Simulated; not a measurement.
# O4Zr2, PBE: a self-consistent calculation at fixed positions

Program: an electronic-structure code (development build), plane waves with its own PAW datasets. The cell is strained, with displaced atoms. It was generated, and needn't be a real material.

## Input

Lengths are in Å, energies in eV and positions fractional. Keys for the starting density, mixing and convergence are left out.

```yaml
crystal:
  lattice:
    - [3.62843662, -0.00886848, -0.00319497]
    - [-0.00886848, 3.61358245, 0.00223556]
    - [-0.00460954, 0.00322535, 5.23699462]
  atoms:
    - { symbol: O, position: [0.98982729, 0.50247715, 0.03965332] }
    - { symbol: O, position: [0.97962769, 0.51546722, 0.55107642] }
    - { symbol: O, position: [0.53264786, 0.98554417, 0.44344625] }
    - { symbol: O, position: [0.48330497, 0.9853175, 0.93849484] }
    - { symbol: Zr, position: [0.01557808, 0.98812156, 0.01448345] }
    - { symbol: Zr, position: [0.48648015, 0.50344205, 0.4841352] }
kpoints:
  mp_grid: { grid: [5, 5, 4], shift: [0.0, 0.0, 0.0] }
magnetization:
  spin_polarized: false
scf:
  occupations: { method: tetrahedron }
  lower_state_search: "off"
hamiltonian:
  pseudopotentials: { kind: paw }
  xc: pbe
basis:
  ecutwfc: 420
```

## Result

- Free energy: -10639.1867 eV per cell, -1773.1978 eV per atom (its zero depends on the PAW datasets)
- Valence electrons: 48
- k-points at the start of the run: 51
- Spin: not polarised

Electrons near each atom are the smooth valence density's integral over a sphere (radii in Å: O 0.95, Zr 1.40). The spheres may overlap, only waves up to 11 Å⁻¹ are summed, and the values aren't ionic charges.

| Atom | Electrons |
|---|---|
| O 1 | 6.02 |
| O 2 | 5.96 |
| O 3 | 6.00 |
| O 4 | 5.97 |
| Zr 5 | 11.88 |
| Zr 6 | 11.74 |

Long-wave Fourier components of the smooth valence density, as its integral over the cell times exp(-iG·r), in electrons:

| h k l | d, Å | Re | Im |
|---|---|---|---|
| 0 0 1 | 5.237 | 0.07 | -1.17 |
| 1 0 0 | 3.628 | 0.10 | 0.16 |
| 0 1 0 | 3.614 | -0.04 | 2.18 |
| 1 0 -1 | 2.985 | 11.5 | -1.86 |
| 1 0 1 | 2.980 | 12.1 | -1.47 |
| 0 1 1 | 2.976 | 11.5 | -0.16 |
| 0 1 -1 | 2.973 | 11.6 | 0.09 |
| 0 0 2 | 2.619 | 23.4 | 1.22 |
| 1 -1 0 | 2.567 | -6.46 | -0.42 |
| 1 1 0 | 2.554 | -6.54 | -0.47 |
| 1 -1 -1 | 2.307 | -0.85 | -0.56 |
| 1 -1 1 | 2.303 | 0.28 | -2.88 |
| 1 1 -1 | 2.296 | -0.40 | -0.36 |
| 1 1 1 | 2.295 | 0.47 | -2.59 |

This state isn't known to be the ground state.
